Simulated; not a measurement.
# Mg4Zn8, PBE: a self-consistent calculation at fixed positions

Program: an electronic-structure code (development build), plane waves with its own PAW datasets. The cell is disordered. It was generated, and needn't be a real material.

## Input

Lengths are in Å, energies in eV and positions fractional. Keys for the starting density, mixing and convergence are left out.

```yaml
crystal:
  lattice:
    - [5.338299, 0.49392, 0.524155]
    - [-1.730272, 6.203369, 0.383478]
    - [0.431507, -0.837188, 6.309416]
  atoms:
    - { symbol: Mg, position: [0.957162, 0.194729, 0.848387] }
    - { symbol: Mg, position: [0.245177, 0.055953, 0.430507] }
    - { symbol: Mg, position: [0.003528, 0.678168, 0.613027] }
    - { symbol: Mg, position: [0.593096, 0.343351, 0.638436] }
    - { symbol: Zn, position: [0.551648, 0.809515, 0.534972] }
    - { symbol: Zn, position: [0.639041, 0.842581, 0.906693] }
    - { symbol: Zn, position: [0.835467, 0.982558, 0.231466] }
    - { symbol: Zn, position: [0.829323, 0.556267, 0.021702] }
    - { symbol: Zn, position: [0.44096, 0.480958, 0.302614] }
    - { symbol: Zn, position: [0.965265, 0.370822, 0.307705] }
    - { symbol: Zn, position: [0.297409, 0.520423, 0.950136] }
    - { symbol: Zn, position: [0.183777, 0.8886, 0.949607] }
kpoints:
  mp_grid: { grid: [4, 3, 3], shift: [0.0, 0.5, 0.0] }
magnetization:
  spin_polarized: false
scf:
  occupations: { method: fermi_dirac }
  lower_state_search: "off"
hamiltonian:
  pseudopotentials: { kind: paw }
  xc: pbe
basis:
  ecutwfc: 420
```

## Result

- Free energy: -34245.3962 eV per cell, -2853.7830 eV per atom (its zero depends on the PAW datasets)
- Energy extrapolated to zero smearing: -34245.3127 eV per cell
- Valence electrons: 136
- k-points at the start of the run: 19
- Spin: not polarised

Electrons near each atom are the smooth valence density's integral over a sphere (radii in Å: Mg 1.40, Zn 1.40). The spheres may overlap, only waves up to 11 Å⁻¹ are summed, and the values aren't ionic charges.

| Atom | Electrons |
|---|---|
| Mg 1 | 9.09 |
| Mg 2 | 8.96 |
| Mg 3 | 9.04 |
| Mg 4 | 9.03 |
| Zn 5 | 11.36 |
| Zn 6 | 11.50 |
| Zn 7 | 11.39 |
| Zn 8 | 11.46 |
| Zn 9 | 11.35 |
| Zn 10 | 11.37 |
| Zn 11 | 11.41 |
| Zn 12 | 11.38 |

Long-wave Fourier components of the smooth valence density, as its integral over the cell times exp(-iG·r), in electrons:

| h k l | d, Å | Re | Im |
|---|---|---|---|
| 0 1 0 | 6.344 | -7.65 | 12.5 |
| 0 0 1 | 6.294 | 8.28 | -1.40 |
| 1 0 0 | 5.255 | 5.33 | 6.72 |
| 0 1 -1 | 4.611 | 6.67 | 5.07 |
| 1 -1 0 | 4.412 | 7.20 | 11.0 |
| 1 0 1 | 4.342 | 12.9 | -3.28 |
| 0 1 1 | 4.337 | -13.1 | 12.1 |
| 1 -1 1 | 3.918 | 8.75 | 0.13 |
| 1 0 -1 | 3.783 | 11.2 | 5.96 |
| 1 1 0 | 3.760 | 3.15 | -8.75 |
| 1 -1 -1 | 3.369 | -5.81 | 16.8 |
| 1 1 1 | 3.322 | 4.91 | 1.41 |
| 0 2 0 | 3.172 | 15.8 | 19.0 |
| 0 0 2 | 3.147 | 14.0 | 19.3 |

This state isn't known to be the ground state.
